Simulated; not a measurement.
# Fe4Cl8, PBE: a self-consistent calculation at fixed positions

Program: an electronic-structure code (development build), plane waves with its own PAW datasets. The cell is strained, with displaced atoms. It was generated, and needn't be a real material.

## Input

Lengths are in Å, energies in eV and positions fractional. Keys for the starting density, mixing and convergence are left out.

```yaml
crystal:
  lattice:
    - [5.529797, 3.193455, 0.015387]
    - [-3.664245, 6.348309, -0.001397]
    - [1.85624, 1.070675, 5.933277]
  atoms:
    - { symbol: Fe, position: [0.98944, 0.999843, 0.982016] }
    - { symbol: Fe, position: [0.992037, 0.49811, 0.990046] }
    - { symbol: Fe, position: [0.505861, 0.762798, 0.000556] }
    - { symbol: Fe, position: [0.513193, 0.245923, 0.992067] }
    - { symbol: Cl, position: [0.41492, 0.492144, 0.784819] }
    - { symbol: Cl, position: [0.42597, 0.000137, 0.744312] }
    - { symbol: Cl, position: [0.910929, 0.233142, 0.781274] }
    - { symbol: Cl, position: [0.880735, 0.744019, 0.768135] }
    - { symbol: Cl, position: [0.068242, 0.227171, 0.277894] }
    - { symbol: Cl, position: [0.112507, 0.754416, 0.241898] }
    - { symbol: Cl, position: [0.590052, 0.005161, 0.242861] }
    - { symbol: Cl, position: [0.59773, 0.474122, 0.251373] }
kpoints:
  mp_grid: { grid: [3, 3, 3], shift: [0.0, 0.0, 0.0] }
magnetization:
  spin_polarized: false
scf:
  occupations: { method: fermi_dirac }
  lower_state_search: "off"
hamiltonian:
  pseudopotentials: { kind: paw }
  xc: pbe
basis:
  ecutwfc: 420
```

## Result

- Free energy: -26558.9481 eV per cell, -2213.2457 eV per atom (its zero depends on the PAW datasets)
- Energy extrapolated to zero smearing: -26558.7071 eV per cell
- Valence electrons: 120
- k-points at the start of the run: 14
- Spin: not polarised

Electrons near each atom are the smooth valence density's integral over a sphere (radii in Å: Fe 1.40, Cl 1.28). The spheres may overlap, only waves up to 11 Å⁻¹ are summed, and the values aren't ionic charges.

| Atom | Electrons |
|---|---|
| Fe 1 | 15.16 |
| Fe 2 | 15.05 |
| Fe 3 | 15.20 |
| Fe 4 | 15.16 |
| Cl 5 | 6.15 |
| Cl 6 | 6.13 |
| Cl 7 | 6.21 |
| Cl 8 | 6.17 |
| Cl 9 | 6.10 |
| Cl 10 | 6.14 |
| Cl 11 | 6.15 |
| Cl 12 | 6.13 |

Long-wave Fourier components of the smooth valence density, as the integral over the cell of the density times exp(-iG·r), in electrons:

| h k l | d, Å | Re | Im |
|---|---|---|---|
| 0 1 0 | 7.330 | 3.15 | -1.66 |
| 1 0 0 | 6.001 | -0.96 | 5.13 |
| 0 0 1 | 5.928 | 59.7 | 2.85 |
| 1 0 1 | 5.199 | -1.76 | 4.87 |
| 1 1 0 | 4.644 | 0.85 | -0.24 |
| 1 -1 0 | 4.642 | -2.22 | 0.59 |
| 0 1 -1 | 4.610 | 0.36 | 0.27 |
| 0 1 1 | 4.609 | 0.28 | 0.78 |
| 1 -1 1 | 4.240 | -2.61 | 3.39 |
| 1 1 1 | 4.240 | -0.70 | -0.93 |
| 0 2 0 | 3.665 | 0.22 | 0.99 |
| 1 0 -1 | 3.640 | 0.71 | 2.85 |
| 1 1 -1 | 3.261 | 1.46 | 3.14 |
| 1 -1 -1 | 3.260 | -1.25 | -1.59 |

This state isn't known to be the ground state. Spin polarisation was switched off, and a magnetic state may lie much lower.
